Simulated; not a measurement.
# As6O6Ni, PBE: a self-consistent calculation at fixed positions

Program: an electronic-structure code (development build), plane waves with its own PAW datasets. The cell is a crystal's, with a point defect. It was generated, and needn't be a real material.

## Input

Lengths are in Å, energies in eV and positions fractional. Keys for the starting density, mixing and convergence are left out.

```yaml
crystal:
  lattice:
    - [5.788759, -0.007459, 0.002917]
    - [-0.01324, 10.26897, 0.006225]
    - [0.001835, 0.002207, 3.646884]
  atoms:
    - { symbol: As, position: [0.197382, 0.54497, 0.000443] }
    - { symbol: As, position: [0.773608, 0.449912, 0.997169] }
    - { symbol: As, position: [0.827534, 0.058949, 0.004936] }
    - { symbol: As, position: [0.203766, 0.926241, 0.98067] }
    - { symbol: As, position: [0.47262, 0.255709, 0.53515] }
    - { symbol: As, position: [0.538812, 0.74401, 0.542014] }
    - { symbol: O, position: [0.48761, 0.14493, 0.848623] }
    - { symbol: O, position: [0.483253, 0.871069, 0.886342] }
    - { symbol: O, position: [0.506698, 0.636672, 0.889657] }
    - { symbol: O, position: [0.513603, 0.369686, 0.888561] }
    - { symbol: O, position: [0.724228, 0.231182, 0.446033] }
    - { symbol: O, position: [0.26024, 0.746125, 0.444711] }
    - { symbol: Ni, position: [0.046651, 0.333312, 0.538444] }
kpoints:
  mp_grid: { grid: [3, 2, 5], shift: [0.5, 0.5, 0.0] }
magnetization:
  spin_polarized: false
scf:
  occupations: { method: fermi_dirac }
  lower_state_search: "off"
hamiltonian:
  pseudopotentials: { kind: paw }
  xc: pbe
basis:
  ecutwfc: 420
```

## Result

- Free energy: -38366.3299 eV per cell, -2951.2561 eV per atom (its zero depends on the PAW datasets)
- Energy extrapolated to zero smearing: -38366.2369 eV per cell
- Valence electrons: 144
- k-points at the start of the run: 15
- Spin: not polarised

Electrons near each atom are the smooth valence density's integral over a sphere (radii in Å: As 1.40, O 0.95, Ni 1.38). The spheres may overlap, only waves up to 11 Å⁻¹ are summed, and the values aren't ionic charges.

| Atom | Electrons |
|---|---|
| As 1 | 13.64 |
| As 2 | 14.30 |
| As 3 | 13.53 |
| As 4 | 14.15 |
| As 5 | 17.04 |
| As 6 | 15.82 |
| O 7 | 5.83 |
| O 8 | 5.79 |
| O 9 | 5.78 |
| O 10 | 5.86 |
| O 11 | 6.00 |
| O 12 | 5.76 |
| Ni 13 | 17.21 |

Long-wave Fourier components of the smooth valence density, as its integral over the cell times exp(-iG·r), in electrons:

| h k l | d, Å | Re | Im |
|---|---|---|---|
| 0 1 0 | 10.269 | -10.6 | -14.5 |
| 1 0 0 | 5.789 | -16.9 | -4.64 |
| 0 2 0 | 5.135 | -8.90 | 14.8 |
| 1 -1 0 | 5.048 | -22.0 | 13.5 |
| 1 1 0 | 5.037 | 14.5 | -11.2 |
| 1 -2 0 | 3.846 | 21.1 | -8.04 |
| 1 2 0 | 3.836 | 37.1 | 13.1 |
| 0 0 1 | 3.647 | 13.2 | 20.1 |
| 0 1 1 | 3.438 | 8.44 | 12.3 |
| 0 1 -1 | 3.435 | 2.88 | 14.0 |
| 0 3 0 | 3.423 | 8.46 | 0.54 |
| 1 0 1 | 3.087 | 8.92 | -10.4 |
| 1 0 -1 | 3.084 | 4.65 | 16.2 |
| 0 2 1 | 2.975 | 58.0 | -12.0 |

This state isn't known to be the ground state.
